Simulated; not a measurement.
# Se7TeLa4Cu4, r2SCAN: a self-consistent calculation at fixed positions

Program: an electronic-structure code (development build), plane waves with its own PAW datasets. The cell is a crystal's, with a point defect. It was generated, and needn't be a real material.

## Input

Lengths are in Å, energies in eV and positions fractional. Keys for the starting density, mixing and convergence are left out.

```yaml
crystal:
  lattice:
    - [6.773357, 0.019251, -0.005154]
    - [0.02142, 7.549466, -0.043358]
    - [-0.949281, -0.043528, 7.217922]
  atoms:
    - { symbol: Se, position: [0.594531, 0.274085, 0.005417] }
    - { symbol: Te, position: [0.429358, 0.754123, 0.508834] }
    - { symbol: Se, position: [0.416783, 0.724963, 0.992929] }
    - { symbol: Se, position: [0.58436, 0.225337, 0.501511] }
    - { symbol: La, position: [0.310744, 0.045299, 0.204604] }
    - { symbol: La, position: [0.692947, 0.548921, 0.311509] }
    - { symbol: La, position: [0.689617, 0.95186, 0.795893] }
    - { symbol: La, position: [0.305304, 0.44814, 0.695842] }
    - { symbol: Se, position: [0.078515, 0.391212, 0.271403] }
    - { symbol: Se, position: [0.901433, 0.887954, 0.228619] }
    - { symbol: Se, position: [0.921537, 0.618589, 0.72607] }
    - { symbol: Se, position: [0.107337, 0.112572, 0.771068] }
    - { symbol: Cu, position: [0.065338, 0.657607, 0.05757] }
    - { symbol: Cu, position: [0.938191, 0.171698, 0.460432] }
    - { symbol: Cu, position: [0.931565, 0.319914, 0.959886] }
    - { symbol: Cu, position: [0.064493, 0.84671, 0.550149] }
kpoints:
  mp_grid: { grid: [3, 3, 3], shift: [0.5, 0.0, 0.5] }
magnetization:
  spin_polarized: false
scf:
  occupations: { method: fermi_dirac }
  lower_state_search: "off"
hamiltonian:
  pseudopotentials: { kind: paw }
  xc: r2scan
total_charge: 1
basis:
  ecutwfc: 500
```

## Result

- Free energy: -96958.9189 eV per cell, -6059.9324 eV per atom (its zero depends on the PAW datasets)
- Energy extrapolated to zero smearing: -96958.8265 eV per cell
- Valence electrons: 247
- k-points at the start of the run: 14
- Spin: not polarised

Electrons near each atom are the smooth valence density's integral over a sphere (radii in Å: Se 1.40, Te 1.40, La 1.40, Cu 1.40). The spheres may overlap, only waves up to 11 Å⁻¹ are summed, and the values aren't ionic charges.

| Atom | Electrons |
|---|---|
| Se 1 | 15.19 |
| Te 2 | 14.46 |
| Se 3 | 15.16 |
| Se 4 | 15.21 |
| La 5 | 8.10 |
| La 6 | 8.19 |
| La 7 | 8.15 |
| La 8 | 8.18 |
| Se 9 | 15.20 |
| Se 10 | 15.14 |
| Se 11 | 15.15 |
| Se 12 | 15.18 |
| Cu 13 | 18.46 |
| Cu 14 | 18.52 |
| Cu 15 | 18.51 |
| Cu 16 | 18.54 |

Long-wave Fourier components of the smooth valence density, as its integral over the cell times exp(-iG·r), in electrons:

| h k l | d, Å | Re | Im |
|---|---|---|---|
| 0 1 0 | 7.549 | -0.40 | -1.94 |
| 0 0 1 | 7.217 | -1.38 | 0.49 |
| 1 0 0 | 6.715 | 52.0 | 1.64 |
| 1 0 -1 | 5.273 | -4.28 | 1.73 |
| 0 1 -1 | 5.247 | -24.3 | -2.98 |
| 0 1 1 | 5.187 | -25.8 | 3.04 |
| 1 1 0 | 5.027 | 23.7 | -1.06 |
| 1 -1 0 | 5.007 | -22.2 | 2.18 |
| 1 0 1 | 4.623 | 2.89 | -2.36 |
| 1 1 -1 | 4.346 | -23.0 | -2.24 |
| 1 -1 -1 | 4.299 | -27.8 | -1.47 |
| 1 -1 1 | 3.950 | -20.0 | 4.45 |
| 1 1 1 | 3.935 | -13.1 | 1.08 |
| 0 2 0 | 3.775 | -52.3 | -3.94 |

This state isn't known to be the ground state.
